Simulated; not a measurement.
# Br3Au3In3, PBE: a self-consistent calculation at fixed positions

Program: an electronic-structure code (development build), plane waves with its own PAW datasets. The cell is a known structure type with other elements put in, at an estimated volume. It was generated, and needn't be a real material.

## Input

Lengths are in Å, energies in eV and positions fractional. Keys for the starting density, mixing and convergence are left out.

```yaml
crystal:
  lattice:
    - [3.844528, 6.658914, 0.0]
    - [-3.844528, 6.658914, 0.0]
    - [0.0, 0.0, 3.973378]
  atoms:
    - { symbol: Br, position: [0.59365, 0.40635, 0.0] }
    - { symbol: Br, position: [0.40635, 0.0, 0.0] }
    - { symbol: Br, position: [0.0, 0.59365, 0.0] }
    - { symbol: Au, position: [0.0, 0.0, 0.0] }
    - { symbol: In, position: [0.2589, 0.7411, 0.5] }
    - { symbol: In, position: [0.7411, 0.0, 0.5] }
    - { symbol: In, position: [0.0, 0.2589, 0.5] }
    - { symbol: Au, position: [0.3333, 0.3334, 0.5] }
    - { symbol: Au, position: [0.6667, 0.6666, 0.5] }
kpoints:
  mp_grid: { grid: [3, 3, 5], shift: [0.0, 0.0, 0.5] }
magnetization:
  spin_polarized: false
scf:
  occupations: { method: fermi_dirac, width: 0.019 }
  lower_state_search: "off"
hamiltonian:
  pseudopotentials: { kind: paw }
  xc: pbe
basis:
  ecutwfc: 420
```

## Result

- Free energy: -64591.2419 eV per cell, -7176.8047 eV per atom (its zero depends on the PAW datasets)
- Energy extrapolated to zero smearing: -64591.2390 eV per cell
- Valence electrons: 117
- k-points at the start of the run: 12
- Spin: not polarised

Electrons near each atom are the smooth valence density's integral over a sphere (radii in Å: Br 1.40, Au 1.40, In 1.40). The spheres may overlap, only waves up to 11 Å⁻¹ are summed, and the values aren't ionic charges.

| Atom | Electrons |
|---|---|
| Br 1 | 6.02 |
| Br 2 | 6.02 |
| Br 3 | 6.02 |
| Au 4 | 17.95 |
| In 5 | 11.39 |
| In 6 | 11.39 |
| In 7 | 11.39 |
| Au 8 | 17.73 |
| Au 9 | 17.73 |

Long-wave Fourier components of the smooth valence density, as its integral over the cell times exp(-iG·r), in electrons:

| h k l | d, Å | Re | Im |
|---|---|---|---|
| 0 1 0 | 6.659 | 6.17 | 0.00 |
| 1 0 0 | 6.659 | 6.19 | 0.00 |
| 1 1 0 | 6.659 | 6.19 | 0.00 |
| 0 0 1 | 3.973 | -29.2 | 0.00 |
| 1 2 0 | 3.845 | 26.9 | 10.8 |
| 1 -1 0 | 3.845 | 26.9 | 10.8 |
| 2 1 0 | 3.845 | 26.9 | -10.8 |
| 0 1 1 | 3.412 | 16.2 | 0.00 |
| 0 1 -1 | 3.412 | 16.2 | 0.00 |
| 1 0 1 | 3.412 | 16.2 | 0.00 |
| 1 0 -1 | 3.412 | 16.2 | 0.00 |
| 1 1 1 | 3.412 | 16.2 | 0.00 |
| 1 1 -1 | 3.412 | 16.2 | 0.00 |
| 0 2 0 | 3.329 | -2.07 | 0.00 |

This state isn't known to be the ground state.
